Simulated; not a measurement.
# BF4, r2SCAN: a self-consistent calculation at fixed positions

Program: an electronic-structure code (development build), plane waves with its own PAW datasets. The cell is a known structure type with other elements put in, then strained and with its atoms displaced. It was generated, and needn't be a real material.

## Input

Lengths are in Å, energies in eV and positions fractional. Keys for the starting density, mixing and convergence are left out.

```yaml
crystal:
  lattice:
    - [-2.521976, 2.512082, 2.544032]
    - [2.510743, -2.499111, 2.519828]
    - [2.555066, 2.532202, -2.531061]
  atoms:
    - { symbol: B, position: [0.01471, 0.984091, 0.973638] }
    - { symbol: F, position: [0.318001, 0.330927, 0.294322] }
    - { symbol: F, position: [0.597544, 0.981499, 0.99676] }
    - { symbol: F, position: [0.937962, 0.024445, 0.66669] }
    - { symbol: F, position: [0.972429, 0.64988, 0.980674] }
kpoints:
  mp_grid: { grid: [5, 5, 5], shift: [0.0, 0.0, 0.0] }
magnetization:
  spin_polarized: false
scf:
  occupations: { method: fermi_dirac }
  lower_state_search: "off"
hamiltonian:
  pseudopotentials: { kind: paw }
  xc: r2scan
basis:
  ecutwfc: 500
```

## Result

- Free energy: -3394.0969 eV per cell, -678.8194 eV per atom (its zero depends on the PAW datasets)
- Energy extrapolated to zero smearing: -3393.9871 eV per cell
- Valence electrons: 31
- k-points at the start of the run: 63
- Spin: not polarised

Electrons near each atom are the smooth valence density's integral over a sphere (radii in Å: B 1.15, F 0.96). The spheres may overlap, only waves up to 11 Å⁻¹ are summed, and the values aren't ionic charges.

| Atom | Electrons |
|---|---|
| B 1 | 4.99 |
| F 2 | 6.72 |
| F 3 | 6.48 |
| F 4 | 6.79 |
| F 5 | 6.74 |

Long-wave Fourier components of the smooth valence density, as its integral over the cell times exp(-iG·r), in electrons:

| h k l | d, Å | Re | Im |
|---|---|---|---|
| 0 0 1 | 3.598 | 8.38 | 0.49 |
| 1 0 -1 | 3.589 | 7.46 | -3.29 |
| 1 0 0 | 3.583 | 5.32 | 1.11 |
| 0 1 0 | 3.573 | 6.54 | -0.47 |
| 0 1 -1 | 3.564 | 6.22 | -0.32 |
| 1 -1 0 | 3.551 | 5.21 | 1.84 |
| 1 -1 -1 | 2.533 | -7.05 | -1.38 |
| 1 1 -1 | 2.532 | -10.8 | -2.50 |
| 1 -1 1 | 2.522 | -9.68 | -3.88 |
| 1 0 -2 | 2.077 | -2.52 | 8.59 |
| 0 1 1 | 2.074 | -2.74 | 10.5 |
| 1 0 1 | 2.073 | -5.39 | 8.70 |
| 1 1 0 | 2.071 | -4.52 | 9.08 |
| 1 1 -2 | 2.070 | -4.29 | 6.89 |

This state isn't known to be the ground state.
